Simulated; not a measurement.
# ZrRb2Cl6, PBE: a self-consistent calculation at fixed positions

Program: an electronic-structure code (development build), plane waves with its own PAW datasets. The cell is a known structure type with other elements put in, then strained and with its atoms displaced. It was generated, and needn't be a real material.

## Input

Lengths are in Å, energies in eV and positions fractional. Keys for the starting density, mixing and convergence are left out.

```yaml
crystal:
  lattice:
    - [0.103702, 4.95405, 5.032049]
    - [5.057958, -0.021374, 5.157126]
    - [5.046674, 5.067842, -0.01009]
  atoms:
    - { symbol: Zr, position: [0.011646, 0.984755, 0.016694] }
    - { symbol: Rb, position: [0.259189, 0.243312, 0.234885] }
    - { symbol: Rb, position: [0.782603, 0.751709, 0.733241] }
    - { symbol: Cl, position: [0.783196, 0.224706, 0.210418] }
    - { symbol: Cl, position: [0.244536, 0.761766, 0.225678] }
    - { symbol: Cl, position: [0.227198, 0.77172, 0.758601] }
    - { symbol: Cl, position: [0.76721, 0.230201, 0.753524] }
    - { symbol: Cl, position: [0.233594, 0.231831, 0.78553] }
    - { symbol: Cl, position: [0.775466, 0.744901, 0.235126] }
kpoints:
  mp_grid: { grid: [3, 3, 3], shift: [0.0, 0.5, 0.5] }
magnetization:
  spin_polarized: false
scf:
  occupations: { method: fermi_dirac }
  lower_state_search: "off"
hamiltonian:
  pseudopotentials: { kind: paw }
  xc: pbe
basis:
  ecutwfc: 420
```

## Result

- Free energy: -17211.9009 eV per cell, -1912.4334 eV per atom (its zero depends on the PAW datasets)
- Energy extrapolated to zero smearing: -17211.9009 eV per cell
- Valence electrons: 72
- k-points at the start of the run: 14
- Spin: not polarised

Electrons near each atom are the smooth valence density's integral over a sphere (radii in Å: Zr 1.40, Rb 1.40, Cl 1.28). The spheres may overlap, only waves up to 11 Å⁻¹ are summed, and the values aren't ionic charges.

| Atom | Electrons |
|---|---|
| Zr 1 | 10.53 |
| Rb 2 | 7.44 |
| Rb 3 | 7.44 |
| Cl 4 | 6.41 |
| Cl 5 | 6.37 |
| Cl 6 | 6.30 |
| Cl 7 | 6.25 |
| Cl 8 | 6.30 |
| Cl 9 | 6.28 |

Long-wave Fourier components of the smooth valence density, as the integral over the cell of the density times exp(-iG·r), in electrons:

| h k l | d, Å | Re | Im |
|---|---|---|---|
| 0 1 0 | 5.878 | 13.2 | 0.95 |
| 0 0 1 | 5.862 | 14.0 | -0.70 |
| 1 1 1 | 5.847 | 10.4 | -0.43 |
| 1 0 0 | 5.688 | 14.8 | -0.91 |
| 1 1 0 | 5.097 | 7.33 | 0.85 |
| 1 0 1 | 5.020 | 6.95 | -1.82 |
| 0 1 1 | 4.999 | 7.59 | -1.64 |
| 0 1 -1 | 3.626 | 8.65 | -1.04 |
| 1 2 1 | 3.611 | 8.69 | -0.43 |
| 1 1 2 | 3.576 | 8.66 | -3.69 |
| 2 1 1 | 3.529 | 8.08 | -1.90 |
| 1 0 -1 | 3.528 | 8.87 | -2.19 |
| 1 -1 0 | 3.509 | 8.58 | -2.61 |
| 1 2 0 | 3.102 | 5.18 | 0.64 |

This state isn't known to be the ground state.
